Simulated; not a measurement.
# PtRb2Cl6, a composed functional: a self-consistent calculation at fixed positions

Program: an electronic-structure code (development build), plane waves with its own PAW datasets. The cell is strained, with displaced atoms. It was generated, and needn't be a real material.

## Input

Lengths are in Å, energies in eV and positions fractional. Keys for the starting density, mixing and convergence are left out.

```yaml
crystal:
  lattice:
    - [0.07311, 4.850856, 5.079989]
    - [4.84368, 0.001417, 5.151683]
    - [4.872771, 4.951642, -0.027675]
  atoms:
    - { symbol: Pt, position: [0.004868, 0.963657, 0.997384] }
    - { symbol: Rb, position: [0.254104, 0.27491, 0.235608] }
    - { symbol: Rb, position: [0.770678, 0.794762, 0.726451] }
    - { symbol: Cl, position: [0.772672, 0.151618, 0.248008] }
    - { symbol: Cl, position: [0.244659, 0.799482, 0.19685] }
    - { symbol: Cl, position: [0.206086, 0.720309, 0.804885] }
    - { symbol: Cl, position: [0.697263, 0.278888, 0.744771] }
    - { symbol: Cl, position: [0.215979, 0.22753, 0.770854] }
    - { symbol: Cl, position: [0.786062, 0.757857, 0.190478] }
kpoints:
  mp_grid: { grid: [2, 2, 2], shift: [0, 0, 0] }
magnetization:
  spin_polarized: false
scf:
  occupations: { method: fermi_dirac }
hamiltonian:
  pseudopotentials: { kind: paw }
  xc:
    exchange: pbe
    correlation: pbe
    exx: { coeff: 0.324, omega: 0.285 }
basis:
  ecutwfc: 420
```

## Result

The hybrid ran on the mesh above. Its free energy and density were then corrected to a 3×3×3 mesh, by adding the change that a PBE run showed between the two meshes.

- Free energy: -25558.0307 eV per cell, -2839.7812 eV per atom (its zero depends on the PAW datasets)
- Valence electrons: 78
- k-points at the start of the run: 8
- Spin: not polarised

Electrons near each atom are the smooth valence density's integral over a sphere (radii in Å: Pt 1.40, Rb 1.40, Cl 1.28). The spheres may overlap, only waves up to 11 Å⁻¹ are summed, and the values aren't ionic charges.

| Atom | Electrons |
|---|---|
| Pt 1 | 17.60 |
| Rb 2 | 7.46 |
| Rb 3 | 7.48 |
| Cl 4 | 6.48 |
| Cl 5 | 6.33 |
| Cl 6 | 6.50 |
| Cl 7 | 6.16 |
| Cl 8 | 6.22 |
| Cl 9 | 6.38 |

Long-wave Fourier components of the smooth valence density, as its integral over the cell times exp(-iG·r), in electrons:

| h k l | d, Å | Re | Im |
|---|---|---|---|
| 0 0 1 | 5.772 | 21.6 | 0.70 |
| 1 1 1 | 5.731 | 15.8 | 4.18 |
| 0 1 0 | 5.722 | 19.8 | 3.94 |
| 1 0 0 | 5.616 | 19.1 | -0.59 |
| 1 1 0 | 5.129 | 12.1 | 10.7 |
| 1 0 1 | 4.899 | 13.0 | -4.52 |
| 0 1 1 | 4.821 | 12.7 | 3.50 |
| 0 1 -1 | 3.578 | 12.9 | 8.00 |
| 1 2 1 | 3.529 | 14.1 | -6.54 |
| 2 1 1 | 3.508 | 13.2 | -1.01 |
| 1 0 -1 | 3.497 | 14.6 | -3.37 |
| 1 1 2 | 3.473 | 13.5 | 0.83 |
| 1 -1 0 | 3.400 | 14.4 | -3.08 |
| 1 2 0 | 3.080 | 8.55 | 5.69 |

This state isn't known to be the ground state.
